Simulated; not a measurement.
# Tl8, PBE: a self-consistent calculation at fixed positions

Program: an electronic-structure code (development build), plane waves with its own PAW datasets. The cell is strained, with displaced atoms. It was generated, and needn't be a real material.

## Input

Lengths are in Å, energies in eV and positions fractional. Keys for the starting density, mixing and convergence are left out.

```yaml
crystal:
  lattice:
    - [1.918912, 1.856602, 5.585116]
    - [5.641729, -1.848617, 1.89738]
    - [3.793689, 3.838979, -3.750623]
  atoms:
    - { symbol: Tl, position: [0.991932, 0.018977, 0.995314] }
    - { symbol: Tl, position: [0.986818, 0.018028, 0.480059] }
    - { symbol: Tl, position: [0.006823, 0.492026, 0.252708] }
    - { symbol: Tl, position: [0.983655, 0.504588, 0.745701] }
    - { symbol: Tl, position: [0.52312, 0.492235, 0.996985] }
    - { symbol: Tl, position: [0.512045, 0.496644, 0.491972] }
    - { symbol: Tl, position: [0.509029, 0.996619, 0.253708] }
    - { symbol: Tl, position: [0.514927, 0.005486, 0.748982] }
kpoints:
  mp_grid: { grid: [4, 4, 3], shift: [0.0, 0.0, 0.0] }
magnetization:
  spin_polarized: false
scf:
  occupations: { method: fermi_dirac }
  lower_state_search: "off"
hamiltonian:
  pseudopotentials: { kind: paw }
  xc: pbe
basis:
  ecutwfc: 420
```

## Result

- Free energy: -91552.3349 eV per cell, -11444.0419 eV per atom (its zero depends on the PAW datasets)
- Energy extrapolated to zero smearing: -91552.2690 eV per cell
- Valence electrons: 104
- k-points at the start of the run: 26
- Spin: not polarised

Electrons near each atom are the smooth valence density's integral over a sphere (radii in Å: Tl 1.40). The spheres may overlap, only waves up to 11 Å⁻¹ are summed, and the values aren't ionic charges.

| Atom | Electrons |
|---|---|
| Tl 1 | 11.30 |
| Tl 2 | 11.30 |
| Tl 3 | 11.30 |
| Tl 4 | 11.30 |
| Tl 5 | 11.30 |
| Tl 6 | 11.31 |
| Tl 7 | 11.30 |
| Tl 8 | 11.29 |

Long-wave Fourier components of the smooth valence density, as its integral over the cell times exp(-iG·r), in electrons:

| h k l | d, Å | Re | Im |
|---|---|---|---|
| 0 0 1 | 6.214 | -0.71 | -1.39 |
| 1 1 0 | 5.318 | 0.03 | -1.73 |
| 0 1 0 | 5.282 | -0.12 | -3.46 |
| 1 0 0 | 5.260 | 0.09 | 5.79 |
| 0 1 1 | 4.753 | -0.13 | -0.97 |
| 1 0 -1 | 4.714 | 1.70 | 0.97 |
| 1 1 1 | 4.055 | 0.43 | -1.75 |
| 1 1 -1 | 4.026 | 0.94 | 0.33 |
| 1 0 1 | 3.556 | -1.38 | -0.26 |
| 0 1 -1 | 3.553 | 0.44 | 0.24 |
| 1 -1 -1 | 3.162 | -1.37 | 0.01 |
| 0 0 2 | 3.107 | -0.26 | 3.29 |
| 0 1 2 | 3.094 | 0.00 | -0.31 |
| 1 0 -2 | 3.077 | 0.10 | 0.19 |

This state isn't known to be the ground state.
